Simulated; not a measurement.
# TbSb, PBE: a self-consistent calculation at fixed positions

Program: an electronic-structure code (development build), plane waves with its own PAW datasets. The cell matches entry 9008738 of the Crystallography Open Database, at 1.020 times its volume per atom.

## Input

Lengths are in Å, energies in eV and positions fractional. Keys for the starting density, mixing and convergence are left out.

```yaml
crystal:
  lattice:
    - [0.0, 3.111167, 3.111167]
    - [3.111167, 0.0, 3.111167]
    - [3.111167, 3.111167, 0.0]
  atoms:
    - { symbol: Tb, position: [0.5, 0.5, 0.5] }
    - { symbol: Sb, position: [0.0, 0.0, 0.0] }
kpoints:
  mp_grid: { grid: [5, 5, 5], shift: [0.0, 0.0, 0.0] }
magnetization:
  spin_polarized: false
scf:
  occupations: { method: gaussian, width: 0.014 }
  lower_state_search: "off"
hamiltonian:
  pseudopotentials: { kind: paw }
  xc: pbe
basis:
  ecutwfc: 420
```

## Result

- Free energy: -16424.7102 eV per cell, -8212.3551 eV per atom (its zero depends on the PAW datasets)
- Energy extrapolated to zero smearing: -16424.7063 eV per cell
- Valence electrons: 34
- k-points at the start of the run: 10
- Spin: not polarised

Electrons near each atom are the smooth valence density's integral over a sphere (radii in Å: Tb 1.40, Sb 1.40). The spheres may overlap, only waves up to 11 Å⁻¹ are summed, and the values aren't ionic charges.

| Atom | Electrons |
|---|---|
| Tb 1 | 16.84 |
| Sb 2 | 13.28 |

Long-wave Fourier components of the smooth valence density, as its integral over the cell times exp(-iG·r), in electrons:

| h k l | d, Å | Re | Im |
|---|---|---|---|
| 0 0 1 | 3.592 | -2.89 | 0.00 |
| 0 1 0 | 3.592 | -2.89 | 0.00 |
| 1 0 0 | 3.592 | -2.89 | 0.00 |
| 1 1 1 | 3.592 | -2.89 | 0.00 |
| 0 1 1 | 3.111 | 21.1 | 0.00 |
| 1 0 1 | 3.111 | 21.1 | 0.00 |
| 1 1 0 | 3.111 | 21.1 | 0.00 |
| 0 1 -1 | 2.200 | 15.2 | 0.00 |
| 1 0 -1 | 2.200 | 15.2 | 0.00 |
| 1 1 2 | 2.200 | 15.2 | 0.00 |
| 1 2 1 | 2.200 | 15.2 | 0.00 |
| 1 -1 0 | 2.200 | 15.2 | 0.00 |
| 2 1 1 | 2.200 | 15.2 | 0.00 |
| 0 1 2 | 1.876 | -1.75 | 0.00 |

A later search on this cell and these settings reached a state 43 meV per atom lower, so the state above isn't the ground state.
